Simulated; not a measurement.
# Co2F4, LC-ωPBE: a self-consistent calculation at fixed positions

Program: an electronic-structure code (development build), plane waves with its own PAW datasets. The cell matches entry 2103614 of the Crystallography Open Database, at 1.025 times its volume per atom.

## Input

Lengths are in Å, energies in eV and positions fractional. Keys for the starting density, mixing and convergence are left out.

```yaml
crystal:
  lattice:
    - [4.734883, 0.0, 0.0]
    - [0.0, 4.734883, 0.0]
    - [0.0, 0.0, 3.205898]
  atoms:
    - { symbol: Co, position: [0.0, 0.0, 0.0], spin: 3.0 }
    - { symbol: Co, position: [0.5, 0.5, 0.5], spin: 3.0 }
    - { symbol: F, position: [0.30341, 0.30341, 0.0] }
    - { symbol: F, position: [0.19659, 0.80341, 0.5] }
    - { symbol: F, position: [0.69659, 0.69659, 0.0] }
    - { symbol: F, position: [0.80341, 0.19659, 0.5] }
kpoints:
  mp_grid: { grid: [2, 2, 3], shift: [0, 0, 0] }
magnetization:
  spin_polarized: true
scf:
  occupations: { method: methfessel_paxton, width: 0.1488 }
  lower_state_search: full
hamiltonian:
  pseudopotentials: { kind: paw }
  xc: lc_wpbe
basis:
  ecutwfc: 420
```

## Result

The hybrid ran on the mesh above. Its free energy and density were then corrected to a 4×4×6 mesh, by adding the change that a PBE run showed between the two meshes.

- Free energy: -13492.3560 eV per cell, -2248.7260 eV per atom (its zero depends on the PAW datasets)
- Valence electrons: 62
- Spin: collinear
- Total spin moment of the cell: about 0.0 μB

Electrons near each atom are the smooth valence density's integral over a sphere (radii in Å: Co 1.39, F 0.96). The spheres may overlap, only waves up to 11 Å⁻¹ are summed, and the values aren't ionic charges. The spin moments are the program's own, from other spheres that don't overlap.

| Atom | Electrons | Spin moment, μB |
|---|---|---|
| Co 1 | 16.32 | -2.64 |
| Co 2 | 16.32 | 2.64 |
| F 3 | 6.77 | 0.02 |
| F 4 | 6.77 | -0.02 |
| F 5 | 6.77 | 0.02 |
| F 6 | 6.77 | -0.02 |

Long-wave Fourier components of the smooth valence density, as its integral over the cell times exp(-iG·r), in electrons:

| h k l | d, Å | Re | Im |
|---|---|---|---|
| 1 1 0 | 3.348 | 28.4 | 0.00 |
| 1 -1 0 | 3.348 | 28.4 | 0.00 |
| 0 1 1 | 2.655 | 16.5 | 0.00 |
| 0 1 -1 | 2.655 | 16.5 | 0.00 |
| 1 0 1 | 2.655 | 16.5 | 0.00 |
| 1 0 -1 | 2.655 | 16.5 | 0.00 |
| 0 2 0 | 2.367 | 7.11 | 0.00 |
| 2 0 0 | 2.367 | 7.11 | 0.00 |
| 1 1 1 | 2.316 | -16.4 | 0.00 |
| 1 1 -1 | 2.316 | -16.4 | 0.00 |
| 1 -1 1 | 2.316 | 16.4 | 0.00 |
| 1 -1 -1 | 2.316 | 16.4 | 0.00 |
| 1 2 0 | 2.118 | 9.97 | 0.00 |
| 1 -2 0 | 2.118 | -9.97 | 0.00 |

This state isn't known to be the ground state. A hybrid can settle in a wrong state on a partly filled d or f shell, so these values are doubtful.
